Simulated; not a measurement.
# AlBa, r2SCAN: a self-consistent calculation at fixed positions

Program: an electronic-structure code (development build), plane waves with its own PAW datasets. The cell is a known structure type with other elements put in, then strained and with its atoms displaced. It was generated, and needn't be a real material.

## Input

Lengths are in Å, energies in eV and positions fractional. Keys for the starting density, mixing and convergence are left out.

```yaml
crystal:
  lattice:
    - [3.747371, 0.031812, -0.057134]
    - [0.031812, 3.706791, -0.040976]
    - [-0.057134, -0.040976, 3.64277]
  atoms:
    - { symbol: Al, position: [0.001814, 0.975223, 0.031237] }
    - { symbol: Ba, position: [0.507666, 0.519796, 0.487084] }
kpoints:
  mp_grid: { grid: [5, 5, 5], shift: [0.5, 0.5, 0.0] }
magnetization:
  spin_polarized: false
scf:
  occupations: { method: methfessel_paxton, width: 0.0385 }
  lower_state_search: "off"
hamiltonian:
  pseudopotentials: { kind: paw }
  xc: r2scan
basis:
  ecutwfc: 500
```

## Result

- Free energy: -6503.9593 eV per cell, -3251.9797 eV per atom (its zero depends on the PAW datasets)
- Energy extrapolated to zero smearing: -6503.9592 eV per cell
- Valence electrons: 13
- k-points at the start of the run: 63
- Spin: not polarised

Electrons near each atom are the smooth valence density's integral over a sphere (radii in Å: Al 1.40, Ba 1.40). The spheres may overlap, only waves up to 11 Å⁻¹ are summed, and the values aren't ionic charges.

| Atom | Electrons |
|---|---|
| Al 1 | 2.02 |
| Ba 2 | 7.56 |

Long-wave Fourier components of the smooth valence density, as its integral over the cell times exp(-iG·r), in electrons:

| h k l | d, Å | Re | Im |
|---|---|---|---|
| 1 0 0 | 3.746 | -3.74 | 0.22 |
| 0 1 0 | 3.706 | -3.68 | 0.76 |
| 0 0 1 | 3.641 | -3.65 | -0.58 |
| 1 1 0 | 2.656 | 2.77 | -0.40 |
| 1 0 -1 | 2.652 | 2.76 | -0.28 |
| 0 1 -1 | 2.626 | 2.64 | -0.42 |
| 1 -1 0 | 2.613 | 2.66 | 0.14 |
| 1 0 1 | 2.572 | 2.55 | 0.04 |
| 0 1 1 | 2.569 | 2.55 | -0.11 |
| 1 1 -1 | 2.185 | -1.60 | 0.36 |
| 1 -1 -1 | 2.129 | -1.51 | 0.00 |
| 1 -1 1 | 2.117 | -1.46 | -0.18 |
| 1 1 1 | 2.109 | -1.44 | 0.13 |
| 2 0 0 | 1.873 | 0.47 | -0.05 |

This state isn't known to be the ground state.
